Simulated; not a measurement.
# AuY, a composed functional: a self-consistent calculation at fixed positions

Program: an electronic-structure code (development build), plane waves with its own PAW datasets. The cell matches entry 1510318 of the Crystallography Open Database, at 1.040 times its volume per atom.

## Input

Lengths are in Å, energies in eV and positions fractional. Keys for the starting density, mixing and convergence are left out.

```yaml
crystal:
  lattice:
    - [3.606117, 0.0, 0.0]
    - [0.0, 3.606117, 0.0]
    - [0.0, 0.0, 3.606117]
  atoms:
    - { symbol: Au, position: [0.0, 0.0, 0.0] }
    - { symbol: "Y", position: [0.5, 0.5, 0.5] }
kpoints:
  mp_grid: { grid: [5, 5, 5], shift: [0.0, 0.0, 0.0] }
magnetization:
  spin_polarized: false
scf:
  occupations: { method: gaussian, width: 0.0237 }
  lower_state_search: "off"
hamiltonian:
  pseudopotentials: { kind: paw }
  xc: { exchange: rpw86, correlation: vwn5 }
basis:
  ecutwfc: 420
```

## Result

- Free energy: -17256.0375 eV per cell, -8628.0188 eV per atom (its zero depends on the PAW datasets)
- Energy extrapolated to zero smearing: -17256.0369 eV per cell
- Valence electrons: 30
- k-points at the start of the run: 10
- Spin: not polarised

Electrons near each atom are the smooth valence density's integral over a sphere (radii in Å: Au 1.40, Y 1.40). The spheres may overlap, only waves up to 11 Å⁻¹ are summed, and the values aren't ionic charges.

| Atom | Electrons |
|---|---|
| Au 1 | 17.94 |
| Y 2 | 8.87 |

Long-wave Fourier components of the smooth valence density, as its integral over the cell times exp(-iG·r), in electrons:

| h k l | d, Å | Re | Im |
|---|---|---|---|
| 0 0 1 | 3.606 | 7.25 | 0.00 |
| 0 1 0 | 3.606 | 7.25 | 0.00 |
| 1 0 0 | 3.606 | 7.25 | 0.00 |
| 0 1 1 | 2.550 | 14.2 | 0.00 |
| 0 1 -1 | 2.550 | 14.2 | 0.00 |
| 1 0 1 | 2.550 | 14.2 | 0.00 |
| 1 0 -1 | 2.550 | 14.2 | 0.00 |
| 1 1 0 | 2.550 | 14.2 | 0.00 |
| 1 -1 0 | 2.550 | 14.2 | 0.00 |
| 1 1 1 | 2.082 | 4.25 | 0.00 |
| 1 1 -1 | 2.082 | 4.25 | 0.00 |
| 1 -1 1 | 2.082 | 4.25 | 0.00 |
| 1 -1 -1 | 2.082 | 4.25 | 0.00 |
| 0 0 2 | 1.803 | 7.97 | 0.00 |

This state isn't known to be the ground state.
